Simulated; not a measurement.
# PtIn2, PBE with spin-orbit coupling: a self-consistent calculation at fixed positions

Program: an electronic-structure code (development build), plane waves with its own PAW datasets. The cell matches entry 9009034 of the Crystallography Open Database, at 1.036 times its volume per atom.

## Input

Lengths are in Å, energies in eV and positions fractional. Keys for the starting density, mixing and convergence are left out.

```yaml
crystal:
  lattice:
    - [0.0, 3.213694, 3.213694]
    - [3.213694, 0.0, 3.213694]
    - [3.213694, 3.213694, 0.0]
  atoms:
    - { symbol: Pt, position: [0.0, 0.0, 0.0] }
    - { symbol: In, position: [0.25, 0.25, 0.25] }
    - { symbol: In, position: [0.75, 0.75, 0.75] }
kpoints:
  mp_grid: { grid: [5, 5, 5], shift: [0.0, 0.0, 0.0] }
magnetization:
  noncollinear: true
  spin_orbit: true
scf:
  occupations: { method: fermi_dirac, width: 0.0103 }
hamiltonian:
  pseudopotentials: { kind: paw_fr }
  xc: pbe
basis:
  ecutwfc: 420
```

## Result

- Free energy: -23758.5240 eV per cell, -7919.5080 eV per atom (its zero depends on the PAW datasets)
- Energy extrapolated to zero smearing: -23758.5231 eV per cell
- Valence electrons: 44
- k-points at the start of the run: 10
- Spin: spinor wavefunctions, with every site's spin moment under 0.01 μB

Electrons near each atom are the smooth valence density's integral over a sphere (radii in Å: Pt 1.40, In 1.40). The spheres may overlap, only waves up to 11 Å⁻¹ are summed, and the values aren't ionic charges.

| Atom | Electrons |
|---|---|
| Pt 1 | 17.08 |
| In 2 | 11.52 |
| In 3 | 11.52 |

Long-wave Fourier components of the smooth valence density, as its integral over the cell times exp(-iG·r), in electrons:

| h k l | d, Å | Re | Im |
|---|---|---|---|
| 1 1 1 | 3.711 | 12.8 | 0.00 |
| 0 0 1 | 3.711 | 12.8 | 0.00 |
| 0 1 0 | 3.711 | 12.8 | 0.00 |
| 1 0 0 | 3.711 | 12.8 | 0.00 |
| 0 1 1 | 3.214 | -4.41 | 0.00 |
| 1 0 1 | 3.214 | -4.41 | 0.00 |
| 1 1 0 | 3.214 | -4.41 | 0.00 |
| 1 1 2 | 2.272 | 19.0 | 0.00 |
| 1 2 1 | 2.272 | 19.0 | 0.00 |
| 1 -1 0 | 2.272 | 19.0 | 0.00 |
| 2 1 1 | 2.272 | 19.0 | 0.00 |
| 0 1 -1 | 2.272 | 19.0 | 0.00 |
| 1 0 -1 | 2.272 | 19.0 | 0.00 |
| 0 2 1 | 1.938 | 5.93 | 0.00 |

This state isn't known to be the ground state.
